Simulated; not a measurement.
# Ge2Al2As2, r2SCAN: a self-consistent calculation at fixed positions

Program: an electronic-structure code (development build), plane waves with its own PAW datasets. The cell is a known structure type with other elements put in, at an estimated volume. It was generated, and needn't be a real material.

## Input

Lengths are in Å, energies in eV and positions fractional. Keys for the starting density, mixing and convergence are left out.

```yaml
crystal:
  lattice:
    - [3.829078, 0.0, 0.0]
    - [-1.914539, 3.316082, 0.0]
    - [0.0, 0.0, 8.969264]
  atoms:
    - { symbol: Ge, position: [0.0, 0.0, 0.0] }
    - { symbol: Ge, position: [0.0, 0.0, 0.5] }
    - { symbol: Al, position: [0.3333, 0.6667, 0.75] }
    - { symbol: Al, position: [0.6666, 0.3333, 0.25] }
    - { symbol: As, position: [0.3333, 0.6667, 0.25] }
    - { symbol: As, position: [0.6666, 0.3333, 0.75] }
kpoints:
  mp_grid: { grid: [5, 5, 2], shift: [0.0, 0.0, 0.0] }
magnetization:
  spin_polarized: false
scf:
  occupations: { method: fermi_dirac }
  lower_state_search: "off"
hamiltonian:
  pseudopotentials: { kind: paw }
  xc: r2scan
basis:
  ecutwfc: 500
```

## Result

- Free energy: -19411.8755 eV per cell, -3235.3126 eV per atom (its zero depends on the PAW datasets)
- Energy extrapolated to zero smearing: -19411.8300 eV per cell
- Valence electrons: 64
- k-points at the start of the run: 18
- Spin: not polarised

Electrons near each atom are the smooth valence density's integral over a sphere (radii in Å: Ge 1.40, Al 1.40, As 1.40). The spheres may overlap, only waves up to 11 Å⁻¹ are summed, and the values aren't ionic charges.

| Atom | Electrons |
|---|---|
| Ge 1 | 12.59 |
| Ge 2 | 12.59 |
| Al 3 | 2.73 |
| Al 4 | 2.73 |
| As 5 | 14.59 |
| As 6 | 14.59 |

Long-wave Fourier components of the smooth valence density, as its integral over the cell times exp(-iG·r), in electrons:

| h k l | d, Å | Re | Im |
|---|---|---|---|
| 0 0 2 | 4.485 | -4.31 | 0.00 |
| 0 1 0 | 3.316 | 8.80 | 0.00 |
| 1 0 0 | 3.316 | 8.80 | 0.00 |
| 1 -1 0 | 3.316 | 8.80 | 0.00 |
| 0 1 1 | 3.110 | 16.9 | 0.00 |
| 0 1 -1 | 3.110 | -16.9 | 0.00 |
| 1 0 1 | 3.110 | -16.9 | -0.01 |
| 1 0 -1 | 3.110 | 16.9 | 0.01 |
| 1 -1 1 | 3.110 | 16.9 | 0.01 |
| 1 -1 -1 | 3.110 | -16.9 | -0.01 |
| 0 1 2 | 2.666 | 27.5 | 0.00 |
| 0 1 -2 | 2.666 | 27.5 | 0.00 |
| 1 0 2 | 2.666 | 27.5 | 0.00 |
| 1 0 -2 | 2.666 | 27.5 | 0.00 |

This state isn't known to be the ground state.
